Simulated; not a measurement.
# S4GaInCd, r2SCAN: a self-consistent calculation at fixed positions

Program: an electronic-structure code (development build), plane waves with its own PAW datasets. The cell is strained, with displaced atoms. It was generated, and needn't be a real material.

## Input

Lengths are in Å, energies in eV and positions fractional. Keys for the starting density, mixing and convergence are left out.

```yaml
crystal:
  lattice:
    - [3.953701, 0.030295, -0.009255]
    - [-1.950614, 3.34163, 0.00389]
    - [-0.030083, -0.002769, 12.666628]
  atoms:
    - { symbol: S, position: [0.032652, 0.033337, 0.342741] }
    - { symbol: S, position: [0.286814, 0.577062, 0.10532] }
    - { symbol: Ga, position: [0.351882, 0.667113, 0.292998] }
    - { symbol: In, position: [0.2979, 0.631364, 0.809944] }
    - { symbol: Cd, position: [0.029248, 0.040704, 0.53961] }
    - { symbol: S, position: [0.641226, 0.365176, 0.91887] }
    - { symbol: S, position: [0.34485, 0.727628, 0.607188] }
kpoints:
  mp_grid: { grid: [5, 5, 2], shift: [0.5, 0.5, 0.5] }
magnetization:
  spin_polarized: false
scf:
  occupations: { method: fermi_dirac }
  lower_state_search: "off"
hamiltonian:
  pseudopotentials: { kind: paw }
  xc: r2scan
basis:
  ecutwfc: 500
```

## Result

- Free energy: -21295.2021 eV per cell, -3042.1717 eV per atom (its zero depends on the PAW datasets)
- Energy extrapolated to zero smearing: -21295.1591 eV per cell
- Valence electrons: 70
- k-points at the start of the run: 25
- Spin: not polarised

Electrons near each atom are the smooth valence density's integral over a sphere (radii in Å: S 1.32, Ga 1.40, In 1.40, Cd 1.40). The spheres may overlap, only waves up to 11 Å⁻¹ are summed, and the values aren't ionic charges.

| Atom | Electrons |
|---|---|
| S 1 | 5.48 |
| S 2 | 5.02 |
| Ga 3 | 12.12 |
| In 4 | 11.36 |
| Cd 5 | 18.97 |
| S 6 | 5.14 |
| S 7 | 5.54 |

Long-wave Fourier components of the smooth valence density, as the integral over the cell of the density times exp(-iG·r), in electrons:

| h k l | d, Å | Re | Im |
|---|---|---|---|
| 0 0 1 | 12.666 | -15.6 | 2.22 |
| 0 0 2 | 6.333 | 0.71 | 3.90 |
| 0 0 3 | 4.222 | -8.82 | 17.1 |
| 1 0 0 | 3.430 | 4.69 | -22.3 |
| 1 -1 0 | 3.384 | 5.99 | 19.0 |
| 0 1 0 | 3.357 | 1.52 | 12.3 |
| 1 0 -1 | 3.314 | -14.1 | 1.32 |
| 1 0 1 | 3.307 | -16.9 | 6.38 |
| 1 -1 -1 | 3.272 | -18.7 | -2.29 |
| 1 -1 1 | 3.266 | -11.5 | -3.08 |
| 0 1 -1 | 3.245 | -21.7 | -0.07 |
| 0 1 1 | 3.244 | -16.1 | 1.36 |
| 0 0 4 | 3.167 | 3.77 | -29.8 |
| 1 0 -2 | 3.021 | 14.0 | 17.1 |

This state isn't known to be the ground state.
